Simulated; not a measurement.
# SrO6B2SnGe, PBE: a self-consistent calculation at fixed positions

Program: an electronic-structure code (development build), plane waves with its own PAW datasets. The cell is a crystal's, with a point defect. It was generated, and needn't be a real material.

## Input

Lengths are in Å, energies in eV and positions fractional. Keys for the starting density, mixing and convergence are left out.

```yaml
crystal:
  lattice:
    - [2.553591, 4.543829, -0.021979]
    - [-2.602849, 4.572268, -0.165038]
    - [-2.4246, 1.411423, 6.058596]
  atoms:
    - { symbol: Sr, position: [0.007866, 0.999681, 0.002051] }
    - { symbol: O, position: [0.458107, 0.216685, 0.73585] }
    - { symbol: O, position: [0.324355, 0.720501, 0.737336] }
    - { symbol: O, position: [0.947048, 0.600748, 0.73779] }
    - { symbol: O, position: [0.527993, 0.800218, 0.262641] }
    - { symbol: O, position: [0.664237, 0.286507, 0.254144] }
    - { symbol: O, position: [0.049791, 0.406739, 0.247184] }
    - { symbol: B, position: [0.278107, 0.469881, 0.798363] }
    - { symbol: B, position: [0.7345, 0.526887, 0.227214] }
    - { symbol: Sn, position: [0.49407, 0.035271, 0.500226] }
    - { symbol: Ge, position: [0.066735, 0.477876, 0.550631] }
kpoints:
  mp_grid: { grid: [4, 4, 3], shift: [0.0, 0.0, 0.5] }
magnetization:
  spin_polarized: true
scf:
  occupations: { method: fermi_dirac }
hamiltonian:
  pseudopotentials: { kind: paw }
  xc: pbe
total_charge: -2
basis:
  ecutwfc: 420
```

## Result

- Free energy: -17558.6625 eV per cell, -1596.2420 eV per atom (its zero depends on the PAW datasets)
- Energy extrapolated to zero smearing: -17558.6154 eV per cell
- Valence electrons: 82
- k-points at the start of the run: 26
- Spin: collinear, with every site's spin moment under 0.01 μB

Electrons near each atom are the smooth valence density's integral over a sphere (radii in Å: Sr 1.40, O 0.95, B 1.15, Sn 1.40, Ge 1.40). The spheres may overlap, only waves up to 11 Å⁻¹ are summed, and the values aren't ionic charges.

| Atom | Electrons |
|---|---|
| Sr 1 | 8.07 |
| O 2 | 6.01 |
| O 3 | 5.85 |
| O 4 | 6.11 |
| O 5 | 5.87 |
| O 6 | 5.82 |
| O 7 | 5.88 |
| B 8 | 5.18 |
| B 9 | 5.01 |
| Sn 10 | 12.63 |
| Ge 11 | 15.10 |

Long-wave Fourier components of the smooth valence density, as its integral over the cell times exp(-iG·r), in electrons:

| h k l | d, Å | Re | Im |
|---|---|---|---|
| 0 0 1 | 6.151 | -17.0 | 3.53 |
| 1 1 0 | 4.464 | -19.8 | 5.05 |
| 1 0 0 | 4.368 | 0.75 | -6.02 |
| 0 1 1 | 4.308 | 1.28 | -0.44 |
| 0 1 0 | 4.156 | -6.55 | -3.72 |
| 1 1 1 | 4.021 | 12.9 | -7.86 |
| 1 0 -1 | 3.978 | -5.85 | 0.92 |
| 1 1 -1 | 3.308 | 34.8 | -1.55 |
| 1 0 1 | 3.253 | 16.7 | 6.96 |
| 0 1 2 | 3.120 | 13.3 | 2.99 |
| 0 0 2 | 3.075 | -8.47 | -7.04 |
| 0 1 -1 | 2.952 | 9.55 | 5.58 |
| 1 1 2 | 2.813 | -5.08 | 8.93 |
| 1 0 -2 | 2.808 | 10.3 | 2.33 |

This state isn't known to be the ground state.
